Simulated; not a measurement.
# W4N2, PBE: a self-consistent calculation at fixed positions

Program: an electronic-structure code (development build), plane waves with its own PAW datasets. The cell is a known structure type with other elements put in, then strained and with its atoms displaced. It was generated, and needn't be a real material.

## Input

Lengths are in Å, energies in eV and positions fractional. Keys for the starting density, mixing and convergence are left out.

```yaml
crystal:
  lattice:
    - [0.036181, 4.312376, 0.173981]
    - [4.305532, 0.036181, 0.105556]
    - [2.070327, 2.008583, -3.867006]
  atoms:
    - { symbol: W, position: [0.201881, 0.247111, 0.508159] }
    - { symbol: W, position: [0.04058, 0.521866, 0.979588] }
    - { symbol: W, position: [0.517243, 0.993501, 0.027069] }
    - { symbol: W, position: [0.755468, 0.752568, 0.489435] }
    - { symbol: "N", position: [0.004873, 0.032892, 0.983664] }
    - { symbol: "N", position: [0.734437, 0.240234, 0.557776] }
kpoints:
  mp_grid: { grid: [5, 5, 5], shift: [0.0, 0.0, 0.5] }
magnetization:
  spin_polarized: false
scf:
  occupations: { method: fermi_dirac }
  lower_state_search: "off"
hamiltonian:
  pseudopotentials: { kind: paw }
  xc: pbe
basis:
  ecutwfc: 420
```

## Result

- Free energy: -42305.7198 eV per cell, -7050.9533 eV per atom (its zero depends on the PAW datasets)
- Energy extrapolated to zero smearing: -42305.6528 eV per cell
- Valence electrons: 66
- k-points at the start of the run: 63
- Spin: not polarised

Electrons near each atom are the smooth valence density's integral over a sphere (radii in Å: W 1.40, N 1.02). The spheres may overlap, only waves up to 11 Å⁻¹ are summed, and the values aren't ionic charges.

| Atom | Electrons |
|---|---|
| W 1 | 13.13 |
| W 2 | 12.69 |
| W 3 | 13.04 |
| W 4 | 12.83 |
| N 5 | 5.39 |
| N 6 | 5.34 |

Long-wave Fourier components of the smooth valence density, as its integral over the cell times exp(-iG·r), in electrons:

| h k l | d, Å | Re | Im |
|---|---|---|---|
| 0 0 1 | 3.993 | 0.02 | 1.27 |
| 1 0 0 | 3.922 | 6.32 | 2.72 |
| 0 1 0 | 3.866 | 4.33 | -2.89 |
| 0 1 1 | 3.712 | 5.49 | 2.04 |
| 1 0 1 | 3.665 | 0.99 | -2.19 |
| 1 1 1 | 3.062 | 0.22 | 6.21 |
| 1 -1 0 | 3.021 | -0.23 | 4.46 |
| 1 1 0 | 2.546 | -17.3 | 0.87 |
| 1 -1 -1 | 2.436 | -16.3 | 1.20 |
| 1 -1 1 | 2.383 | -15.8 | -0.01 |
| 1 0 -1 | 2.350 | 0.91 | -5.22 |
| 1 1 2 | 2.329 | -15.1 | -0.37 |
| 0 1 -1 | 2.315 | 0.56 | 3.89 |
| 0 1 2 | 2.216 | -0.36 | -3.79 |

This state isn't known to be the ground state.
